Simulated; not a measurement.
# Cs2Gd2S4, PBE +U: a self-consistent calculation at fixed positions

Program: an electronic-structure code (development build), plane waves with its own PAW datasets. The cell matches entry 4004081 of the Crystallography Open Database, at 1.049 times its volume per atom.

## Input

Lengths are in Å, energies in eV and positions fractional. Keys for the starting density, mixing and convergence are left out.

```yaml
crystal:
  lattice:
    - [2.09182958, -1.20772365, 16.28575021]
    - [-2.09182958, 1.20771348, 8.14287511]
    - [2.09182958, 3.62315061, 0.0]
  atoms:
    - { symbol: Cs, position: [0.0, 0.0, 0.0] }
    - { symbol: Cs, position: [0.5, 0.0, 0.5] }
    - { symbol: Gd, position: [0.0, 0.5, 0.5], spin: 7.0 }
    - { symbol: Gd, position: [0.5, 0.5, 0.0], spin: -7.0 }
    - { symbol: S, position: [0.2336, 0.2336, 0.0] }
    - { symbol: S, position: [0.7336, 0.2336, 0.5] }
    - { symbol: S, position: [0.2664, 0.7664, 0.5] }
    - { symbol: S, position: [0.7664, 0.7664, 0.0] }
kpoints:
  mp_grid: { grid: [3, 5, 4], shift: [0.0, 0.5, 0.0] }
magnetization:
  spin_polarized: true
scf:
  occupations: { method: fermi_dirac, width: 0.0144 }
hamiltonian:
  pseudopotentials: { kind: paw }
  xc: pbe
  hubbard:
    projectors: all-electron-ortho-atomic
    sites: [{ species: Gd, l: f, u_eff: 2.22 }]
basis:
  ecutwfc: 420
```

## Result

- Free energy: -33628.3819 eV per cell, -4203.5477 eV per atom (its zero depends on the PAW datasets)
- Energy extrapolated to zero smearing: -33628.3819 eV per cell
- Valence electrons: 78
- k-points at the start of the run: 24
- Spin: collinear
- Total spin moment of the cell: about 0.0 μB

Electrons near each atom are the smooth valence density's integral over a sphere (radii in Å: Cs 1.40, Gd 1.40, S 1.32). The spheres may overlap, only waves up to 11 Å⁻¹ are summed, and the values aren't ionic charges. The spin moments are the program's own, from other spheres that don't overlap.

| Atom | Electrons | Spin moment, μB |
|---|---|---|
| Cs 1 | 6.71 | 0.00 |
| Cs 2 | 6.71 | 0.00 |
| Gd 3 | 15.51 | 6.97 |
| Gd 4 | 15.51 | -6.97 |
| S 5 | 5.31 | -0.01 |
| S 6 | 5.31 | 0.01 |
| S 7 | 5.31 | 0.01 |
| S 8 | 5.31 | -0.01 |

Long-wave Fourier components of the smooth valence density, as its integral over the cell times exp(-iG·r), in electrons:

| h k l | d, Å | Re | Im |
|---|---|---|---|
| 2 1 0 | 8.143 | -24.2 | 0.00 |
| 4 2 0 | 4.071 | 21.9 | 0.00 |
| 0 1 0 | 3.584 | -14.0 | 0.00 |
| 1 0 -1 | 3.584 | -14.0 | 0.00 |
| 1 0 1 | 3.584 | -14.0 | 0.00 |
| 2 0 0 | 3.474 | 17.8 | 0.00 |
| 1 1 -1 | 3.474 | 17.8 | 0.00 |
| 1 1 1 | 3.474 | 17.8 | 0.00 |
| 2 2 0 | 3.116 | 38.4 | 0.00 |
| 3 1 -1 | 3.116 | 38.4 | 0.00 |
| 3 1 1 | 3.116 | 38.4 | 0.00 |
| 4 1 0 | 2.910 | -9.58 | 0.00 |
| 3 2 -1 | 2.910 | -9.58 | 0.00 |
| 3 2 1 | 2.910 | -9.58 | 0.00 |

This state isn't known to be the ground state.
